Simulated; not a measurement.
# O6Sr2GdRe, r2SCAN: a self-consistent calculation at fixed positions

Program: an electronic-structure code (development build), plane waves with its own PAW datasets. The cell is disordered. It was generated, and needn't be a real material.

## Input

Lengths are in Å, energies in eV and positions fractional. Keys for the starting density, mixing and convergence are left out.

```yaml
crystal:
  lattice:
    - [5.485913, -0.196332, -0.039772]
    - [-0.857281, 4.731113, -0.034209]
    - [1.532185, 0.120499, 5.87354]
  atoms:
    - { symbol: O, position: [0.036312, 0.824092, 0.895086] }
    - { symbol: O, position: [0.97071, 0.701811, 0.64396] }
    - { symbol: O, position: [0.232591, 0.059197, 0.178455] }
    - { symbol: O, position: [0.4743, 0.759376, 0.725112] }
    - { symbol: O, position: [0.676852, 0.487395, 0.742312] }
    - { symbol: O, position: [0.054673, 0.586011, 0.220287] }
    - { symbol: Sr, position: [0.796481, 0.117658, 0.386095] }
    - { symbol: Sr, position: [0.2526, 0.268213, 0.66853] }
    - { symbol: Gd, position: [0.510479, 0.54745, 0.164668] }
    - { symbol: Re, position: [0.704766, 0.084352, 0.894765] }
kpoints:
  mp_grid: { grid: [4, 4, 3], shift: [0.0, 0.5, 0.0] }
magnetization:
  spin_polarized: false
scf:
  occupations: { method: fermi_dirac }
  lower_state_search: standard
hamiltonian:
  pseudopotentials: { kind: paw }
  xc: r2scan
basis:
  ecutwfc: 500
```

## Result

- Free energy: -30728.7791 eV per cell, -3072.8779 eV per atom (its zero depends on the PAW datasets)
- Energy extrapolated to zero smearing: -30728.6439 eV per cell
- Valence electrons: 89
- k-points at the start of the run: 24
- Spin: not polarised

Electrons near each atom are the smooth valence density's integral over a sphere (radii in Å: O 0.95, Sr 1.40, Gd 1.40, Re 1.40). The spheres may overlap, only waves up to 11 Å⁻¹ are summed, and the values aren't ionic charges.

| Atom | Electrons |
|---|---|
| O 1 | 5.40 |
| O 2 | 5.41 |
| O 3 | 5.44 |
| O 4 | 5.54 |
| O 5 | 5.54 |
| O 6 | 5.45 |
| Sr 7 | 8.17 |
| Sr 8 | 8.15 |
| Gd 9 | 15.86 |
| Re 10 | 13.45 |

Long-wave Fourier components of the smooth valence density, as its integral over the cell times exp(-iG·r), in electrons:

| h k l | d, Å | Re | Im |
|---|---|---|---|
| 0 0 1 | 5.886 | 11.5 | 4.52 |
| 1 0 0 | 5.202 | -7.09 | 8.50 |
| 0 1 0 | 4.697 | -2.76 | 2.33 |
| 1 0 1 | 4.475 | -14.2 | 5.51 |
| 1 -1 0 | 3.924 | 6.62 | 1.07 |
| 0 1 1 | 3.709 | 0.57 | 10.7 |
| 0 1 -1 | 3.634 | 3.25 | -4.52 |
| 1 -1 1 | 3.548 | 3.41 | -5.06 |
| 1 0 -1 | 3.498 | -0.46 | 0.47 |
| 1 1 0 | 3.168 | 11.2 | 5.81 |
| 1 -1 -1 | 3.040 | -1.13 | 3.04 |
| 1 1 1 | 3.000 | 3.65 | -4.69 |
| 0 0 2 | 2.943 | -20.1 | -7.97 |
| 1 0 2 | 2.879 | -10.0 | 13.0 |

This state isn't known to be the ground state.
